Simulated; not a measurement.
# CrPt, a composed functional: a self-consistent calculation at fixed positions

Program: an electronic-structure code (development build), plane waves with its own PAW datasets. The cell is a known structure type with other elements put in, at an estimated volume. It was generated, and needn't be a real material.

## Input

Lengths are in Å, energies in eV and positions fractional. Keys for the starting density, mixing and convergence are left out.

```yaml
crystal:
  lattice:
    - [0.0, 2.279339, 2.279339]
    - [2.279339, 0.0, 2.279339]
    - [2.279339, 2.279339, 0.0]
  atoms:
    - { symbol: Cr, position: [0.0, 0.0, 0.0] }
    - { symbol: Pt, position: [0.5, 0.5, 0.5] }
kpoints:
  mp_grid: { grid: [7, 7, 7], shift: [0.0, 0.0, 0.0] }
magnetization:
  spin_polarized: false
scf:
  occupations: { method: fermi_dirac }
  lower_state_search: "off"
hamiltonian:
  pseudopotentials: { kind: paw }
  xc: { exchange: b88, correlation: lda }
basis:
  ecutwfc: 420
```

## Result

- Free energy: -16060.1536 eV per cell, -8030.0768 eV per atom (its zero depends on the PAW datasets)
- Energy extrapolated to zero smearing: -16060.0949 eV per cell
- Valence electrons: 32
- k-points at the start of the run: 20
- Spin: not polarised

Electrons near each atom are the smooth valence density's integral over a sphere (radii in Å: Cr 1.40, Pt 1.40). The spheres may overlap, only waves up to 11 Å⁻¹ are summed, and the values aren't ionic charges.

| Atom | Electrons |
|---|---|
| Cr 1 | 15.00 |
| Pt 2 | 17.93 |

Long-wave Fourier components of the smooth valence density, as the integral over the cell of the density times exp(-iG·r), in electrons:

| h k l | d, Å | Re | Im |
|---|---|---|---|
| 0 0 1 | 2.632 | -0.88 | 0.00 |
| 0 1 0 | 2.632 | -0.88 | 0.00 |
| 1 0 0 | 2.632 | -0.88 | 0.00 |
| 1 1 1 | 2.632 | -0.88 | 0.00 |
| 0 1 1 | 2.279 | 15.5 | 0.00 |
| 1 0 1 | 2.279 | 15.5 | 0.00 |
| 1 1 0 | 2.279 | 15.5 | 0.00 |
| 0 1 -1 | 1.612 | 9.09 | 0.00 |
| 1 0 -1 | 1.612 | 9.09 | 0.00 |
| 1 1 2 | 1.612 | 9.09 | 0.00 |
| 1 2 1 | 1.612 | 9.09 | 0.00 |
| 1 -1 0 | 1.612 | 9.09 | 0.00 |
| 2 1 1 | 1.612 | 9.09 | 0.00 |
| 0 1 2 | 1.375 | 1.32 | 0.00 |

This state isn't known to be the ground state. Spin polarisation was switched off, and a magnetic state may lie much lower.
